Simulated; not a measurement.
# FeC2N2S2Mn, PBE: a self-consistent calculation at fixed positions

Program: an electronic-structure code (development build), plane waves with its own PAW datasets. The cell is a crystal's, with a point defect. It was generated, and needn't be a real material.

## Input

Lengths are in Å, energies in eV and positions fractional. Keys for the starting density, mixing and convergence are left out.

```yaml
crystal:
  lattice:
    - [0.076466, 3.82909, -0.072679]
    - [5.630238, -1.805936, 0.104118]
    - [1.630818, 0.148398, -6.259868]
  atoms:
    - { symbol: Fe, position: [0.002623, 0.005674, 0.002801] }
    - { symbol: C, position: [0.755189, 0.523437, 0.776933] }
    - { symbol: C, position: [0.240033, 0.475553, 0.213642] }
    - { symbol: "N", position: [0.864205, 0.71222, 0.823852] }
    - { symbol: "N", position: [0.17102, 0.279525, 0.167149] }
    - { symbol: S, position: [0.590845, 0.212985, 0.739144] }
    - { symbol: S, position: [0.376909, 0.777504, 0.264341] }
    - { symbol: Mn, position: [0.041602, 0.027262, 0.540333] }
kpoints:
  mp_grid: { grid: [5, 3, 3], shift: [0.0, 0.0, 0.5] }
magnetization:
  spin_polarized: false
scf:
  occupations: { method: fermi_dirac }
  lower_state_search: "off"
hamiltonian:
  pseudopotentials: { kind: paw }
  xc: pbe
basis:
  ecutwfc: 420
```

## Result

- Free energy: -11445.7960 eV per cell, -1430.7245 eV per atom (its zero depends on the PAW datasets)
- Energy extrapolated to zero smearing: -11445.5729 eV per cell
- Valence electrons: 61
- k-points at the start of the run: 23
- Spin: not polarised

Electrons near each atom are the smooth valence density's integral over a sphere (radii in Å: Fe 1.40, C 1.06, N 1.02, S 1.32, Mn 1.40). The spheres may overlap, only waves up to 11 Å⁻¹ are summed, and the values aren't ionic charges.

| Atom | Electrons |
|---|---|
| Fe 1 | 15.30 |
| C 2 | 4.56 |
| C 3 | 4.45 |
| N 4 | 5.28 |
| N 5 | 5.20 |
| S 6 | 5.37 |
| S 7 | 5.33 |
| Mn 8 | 13.96 |

Long-wave Fourier components of the smooth valence density, as its integral over the cell times exp(-iG·r), in electrons:

| h k l | d, Å | Re | Im |
|---|---|---|---|
| 0 0 1 | 6.276 | 6.41 | 3.31 |
| 0 1 0 | 5.501 | 20.7 | -2.76 |
| 0 1 1 | 4.737 | 0.11 | 4.17 |
| 0 1 -1 | 3.719 | -0.07 | -1.51 |
| 1 0 0 | 3.645 | 23.0 | -4.20 |
| 1 -1 0 | 3.581 | 24.4 | -1.83 |
| 1 0 1 | 3.323 | -8.71 | 4.78 |
| 1 -1 -1 | 3.168 | -8.59 | -1.18 |
| 0 0 2 | 3.138 | 7.62 | -6.02 |
| 0 1 2 | 3.059 | 16.9 | -7.70 |
| 1 -1 1 | 3.055 | 16.2 | 3.28 |
| 1 0 -1 | 3.005 | 15.3 | -0.53 |
| 0 2 1 | 2.775 | 6.38 | 4.82 |
| 0 2 0 | 2.750 | 14.1 | -4.67 |

This state isn't known to be the ground state.
